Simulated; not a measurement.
# Cs2Sn2Sb2, PBE: a self-consistent calculation at fixed positions

Program: an electronic-structure code (development build), plane waves with its own PAW datasets. The cell is a known structure type with other elements put in, then strained and with its atoms displaced. It was generated, and needn't be a real material.

## Input

Lengths are in Å, energies in eV and positions fractional. Keys for the starting density, mixing and convergence are left out.

```yaml
crystal:
  lattice:
    - [2.21131, 3.831352, -0.059901]
    - [-2.290425, 3.877029, 0.042832]
    - [-0.310348, -0.029772, 13.695662]
  atoms:
    - { symbol: Cs, position: [0.319386, 0.341569, 0.702187] }
    - { symbol: Cs, position: [0.662513, 0.6794, 0.201972] }
    - { symbol: Sn, position: [0.008782, 0.992888, 0.992766] }
    - { symbol: Sn, position: [0.991202, 0.006944, 0.49984] }
    - { symbol: Sb, position: [0.331975, 0.319674, 0.389374] }
    - { symbol: Sb, position: [0.672014, 0.651357, 0.89874] }
kpoints:
  mp_grid: { grid: [5, 5, 2], shift: [0.5, 0.0, 0.5] }
magnetization:
  spin_polarized: false
scf:
  occupations: { method: fermi_dirac }
  lower_state_search: "off"
hamiltonian:
  pseudopotentials: { kind: paw }
  xc: pbe
basis:
  ecutwfc: 420
```

## Result

- Free energy: -36360.7970 eV per cell, -6060.1328 eV per atom (its zero depends on the PAW datasets)
- Energy extrapolated to zero smearing: -36360.7945 eV per cell
- Valence electrons: 76
- k-points at the start of the run: 25
- Spin: not polarised

Electrons near each atom are the smooth valence density's integral over a sphere (radii in Å: Cs 1.40, Sn 1.40, Sb 1.40). The spheres may overlap, only waves up to 11 Å⁻¹ are summed, and the values aren't ionic charges.

| Atom | Electrons |
|---|---|
| Cs 1 | 6.70 |
| Cs 2 | 6.71 |
| Sn 3 | 12.23 |
| Sn 4 | 12.18 |
| Sb 5 | 13.11 |
| Sb 6 | 13.16 |

Long-wave Fourier components of the smooth valence density, as its integral over the cell times exp(-iG·r), in electrons:

| h k l | d, Å | Re | Im |
|---|---|---|---|
| 0 0 1 | 13.685 | 0.52 | -0.08 |
| 0 0 2 | 6.842 | 19.5 | 19.1 |
| 0 0 3 | 4.562 | 1.73 | 2.20 |
| 0 1 0 | 3.920 | 4.59 | -0.60 |
| 1 1 0 | 3.854 | 3.94 | -0.81 |
| 1 0 0 | 3.850 | 5.15 | -0.14 |
| 0 1 1 | 3.806 | -5.35 | 16.6 |
| 1 0 -1 | 3.747 | 3.98 | 14.5 |
| 0 1 -1 | 3.732 | 2.71 | 18.1 |
| 1 1 -1 | 3.714 | -3.28 | -18.0 |
| 1 1 1 | 3.704 | 5.06 | -14.8 |
| 1 0 1 | 3.667 | -4.28 | 16.6 |
| 0 1 2 | 3.457 | 20.1 | -6.26 |
| 0 0 4 | 3.421 | 3.23 | 17.3 |

This state isn't known to be the ground state.
